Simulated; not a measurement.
# ZrRb2Cl6, r2SCAN: a self-consistent calculation at fixed positions

Program: an electronic-structure code (development build), plane waves with its own PAW datasets. The cell is strained, with displaced atoms. It was generated, and needn't be a real material.

## Input

Lengths are in Å, energies in eV and positions fractional. Keys for the starting density, mixing and convergence are left out.

```yaml
crystal:
  lattice:
    - [0.070428, 4.843474, 4.995133]
    - [5.183848, 0.042907, 5.022654]
    - [5.244414, 4.931561, -0.017659]
  atoms:
    - { symbol: Zr, position: [0.018838, 0.010674, 0.995285] }
    - { symbol: Rb, position: [0.272589, 0.252169, 0.234564] }
    - { symbol: Rb, position: [0.753132, 0.786549, 0.737774] }
    - { symbol: Cl, position: [0.734774, 0.250945, 0.23943] }
    - { symbol: Cl, position: [0.229376, 0.761487, 0.245149] }
    - { symbol: Cl, position: [0.224282, 0.75629, 0.768518] }
    - { symbol: Cl, position: [0.753328, 0.251288, 0.752014] }
    - { symbol: Cl, position: [0.272995, 0.229848, 0.760987] }
    - { symbol: Cl, position: [0.745539, 0.791091, 0.225958] }
kpoints:
  mp_grid: { grid: [3, 3, 3], shift: [0.0, 0.5, 0.5] }
magnetization:
  spin_polarized: false
scf:
  occupations: { method: fermi_dirac, width: 0.0494 }
  lower_state_search: "off"
hamiltonian:
  pseudopotentials: { kind: paw }
  xc: r2scan
basis:
  ecutwfc: 500
```

## Result

- Free energy: -17272.1205 eV per cell, -1919.1245 eV per atom (its zero depends on the PAW datasets)
- Energy extrapolated to zero smearing: -17272.1205 eV per cell
- Valence electrons: 72
- k-points at the start of the run: 14
- Spin: not polarised

Electrons near each atom are the smooth valence density's integral over a sphere (radii in Å: Zr 1.40, Rb 1.40, Cl 1.28). The spheres may overlap, only waves up to 11 Å⁻¹ are summed, and the values aren't ionic charges.

| Atom | Electrons |
|---|---|
| Zr 1 | 10.11 |
| Rb 2 | 7.45 |
| Rb 3 | 7.45 |
| Cl 4 | 6.26 |
| Cl 5 | 6.35 |
| Cl 6 | 6.26 |
| Cl 7 | 6.27 |
| Cl 8 | 6.29 |
| Cl 9 | 6.28 |

Long-wave Fourier components of the smooth valence density, as the integral over the cell of the density times exp(-iG·r), in electrons:

| h k l | d, Å | Re | Im |
|---|---|---|---|
| 0 0 1 | 5.857 | 12.2 | 0.32 |
| 1 1 1 | 5.827 | 10.1 | -1.10 |
| 0 1 0 | 5.763 | 13.6 | -0.98 |
| 1 0 0 | 5.720 | 8.66 | -0.71 |
| 0 1 1 | 5.178 | 7.09 | 0.03 |
| 1 1 0 | 5.018 | 7.10 | 3.69 |
| 1 0 1 | 4.865 | 6.60 | -0.59 |
| 1 2 1 | 3.607 | 8.03 | -3.31 |
| 1 0 -1 | 3.599 | 8.22 | -2.82 |
| 1 1 2 | 3.592 | 8.33 | -2.31 |
| 0 1 -1 | 3.509 | 8.33 | -1.38 |
| 1 -1 0 | 3.500 | 7.83 | -2.00 |
| 2 1 1 | 3.477 | 7.65 | -1.47 |
| 0 1 2 | 3.119 | 3.73 | 0.01 |

This state isn't known to be the ground state.
